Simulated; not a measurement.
# Ca2H2Au8, BLYP: a self-consistent calculation at fixed positions

Program: an electronic-structure code (development build), plane waves with its own PAW datasets. The cell is a known structure type with other elements put in, at an estimated volume. It was generated, and needn't be a real material.

## Input

Lengths are in Å, energies in eV and positions fractional. Keys for the starting density, mixing and convergence are left out.

```yaml
crystal:
  lattice:
    - [0.0, 6.004363, 0.0]
    - [6.004363, 0.0, 0.0]
    - [3.002181, 3.002181, -6.514782]
  atoms:
    - { symbol: Ca, position: [0.875, 0.625, 0.75] }
    - { symbol: Ca, position: [0.125, 0.375, 0.25] }
    - { symbol: H, position: [0.375, 0.125, 0.75] }
    - { symbol: H, position: [0.625, 0.875, 0.25] }
    - { symbol: Au, position: [0.21999, 0.36066, 0.58272] }
    - { symbol: Au, position: [0.86066, 0.19729, 0.08272] }
    - { symbol: Au, position: [0.69729, 0.05662, 0.58272] }
    - { symbol: Au, position: [0.55662, 0.71999, 0.08272] }
    - { symbol: Au, position: [0.78001, 0.63934, 0.41728] }
    - { symbol: Au, position: [0.13934, 0.80271, 0.91728] }
    - { symbol: Au, position: [0.30271, 0.94338, 0.41728] }
    - { symbol: Au, position: [0.44338, 0.28001, 0.91728] }
kpoints:
  mp_grid: { grid: [4, 4, 3], shift: [0.5, 0.5, 0.5] }
magnetization:
  spin_polarized: false
scf:
  occupations: { method: fermi_dirac, width: 0.1147 }
  lower_state_search: "off"
hamiltonian:
  pseudopotentials: { kind: paw }
  xc: blyp
basis:
  ecutwfc: 420
```

## Result

- Free energy: -109085.1862 eV per cell, -9090.4322 eV per atom (its zero depends on the PAW datasets)
- Energy extrapolated to zero smearing: -109085.0723 eV per cell
- Valence electrons: 174
- k-points at the start of the run: 24
- Spin: not polarised

Electrons near each atom are the smooth valence density's integral over a sphere (radii in Å: Ca 1.40, H 0.66, Au 1.40). The spheres may overlap, only waves up to 11 Å⁻¹ are summed, and the values aren't ionic charges.

| Atom | Electrons |
|---|---|
| Ca 1 | 8.71 |
| Ca 2 | 8.71 |
| H 3 | 0.59 |
| H 4 | 0.59 |
| Au 5 | 17.75 |
| Au 6 | 17.75 |
| Au 7 | 17.75 |
| Au 8 | 17.75 |
| Au 9 | 17.75 |
| Au 10 | 17.75 |
| Au 11 | 17.75 |
| Au 12 | 17.75 |

Long-wave Fourier components of the smooth valence density, as its integral over the cell times exp(-iG·r), in electrons:

| h k l | d, Å | Re | Im |
|---|---|---|---|
| 0 1 0 | 5.453 | 3.88 | 0.00 |
| 0 1 1 | 5.453 | 3.89 | 0.00 |
| 1 0 0 | 5.453 | -3.89 | 0.00 |
| 1 0 1 | 5.453 | 3.89 | 0.00 |
| 1 1 0 | 3.557 | -16.2 | 0.00 |
| 1 1 2 | 3.557 | 16.2 | 0.00 |
| 1 -1 1 | 3.557 | 16.2 | 0.00 |
| 1 -1 -1 | 3.557 | -16.2 | 0.00 |
| 0 1 2 | 3.519 | -10.9 | 0.00 |
| 0 1 -1 | 3.519 | -10.8 | 0.00 |
| 1 0 2 | 3.519 | 10.9 | 0.00 |
| 1 0 -1 | 3.519 | -10.8 | 0.00 |
| 0 0 2 | 3.257 | 37.7 | 0.00 |
| 0 2 1 | 3.002 | -49.6 | 0.00 |

This state isn't known to be the ground state.
